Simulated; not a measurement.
# KF, revPBE0: a self-consistent calculation at fixed positions

Program: an electronic-structure code (development build), plane waves with its own PAW datasets. The cell is strained, with displaced atoms. It was generated, and needn't be a real material.

## Input

Lengths are in Å, energies in eV and positions fractional. Keys for the starting density, mixing and convergence are left out.

```yaml
crystal:
  lattice:
    - [-0.076566, 2.559656, 2.625442]
    - [2.535565, -0.137655, 2.686531]
    - [2.45698, 2.54216, -0.05907]
  atoms:
    - { symbol: K, position: [0.007262, 0.992126, 0.001705] }
    - { symbol: F, position: [0.511949, 0.508939, 0.492885] }
kpoints:
  mp_grid: { grid: [4, 4, 4], shift: [0, 0, 0] }
magnetization:
  spin_polarized: false
scf:
  occupations: { method: gaussian, width: 0.0246 }
hamiltonian:
  pseudopotentials: { kind: paw }
  xc: revpbe0
basis:
  ecutwfc: 420
```

## Result

The hybrid ran on the mesh above. Its free energy and density were then corrected to a 6×6×6 mesh, by adding the change that a revPBE run showed between the two meshes.

- Free energy: -2353.1662 eV per cell, -1176.5831 eV per atom (its zero depends on the PAW datasets)
- Valence electrons: 16
- k-points at the start of the run: 36
- Spin: not polarised

Electrons near each atom are the smooth valence density's integral over a sphere (radii in Å: K 1.40, F 0.96). The spheres may overlap, only waves up to 11 Å⁻¹ are summed, and the values aren't ionic charges.

| Atom | Electrons |
|---|---|
| K 1 | 7.90 |
| F 2 | 6.76 |

Long-wave Fourier components of the smooth valence density, as its integral over the cell times exp(-iG·r), in electrons:

| h k l | d, Å | Re | Im |
|---|---|---|---|
| 0 1 0 | 3.121 | -0.48 | 0.58 |
| 1 0 0 | 3.030 | -0.51 | 0.19 |
| 0 0 1 | 2.994 | -0.53 | -0.30 |
| 1 1 1 | 2.909 | -0.56 | 0.44 |
| 1 1 0 | 2.683 | 9.79 | -0.67 |
| 1 0 1 | 2.614 | 9.59 | -0.41 |
| 0 1 1 | 2.531 | 9.30 | 0.11 |
| 0 1 -1 | 1.916 | 6.48 | -0.22 |
| 1 -1 0 | 1.876 | 6.27 | -0.31 |
| 1 0 -1 | 1.842 | 6.06 | -0.52 |
| 1 2 1 | 1.840 | 6.04 | -0.41 |
| 2 1 1 | 1.831 | 5.98 | -0.71 |
| 1 1 2 | 1.766 | 5.64 | -0.18 |
| 1 2 0 | 1.635 | -1.16 | 0.66 |

This state isn't known to be the ground state.
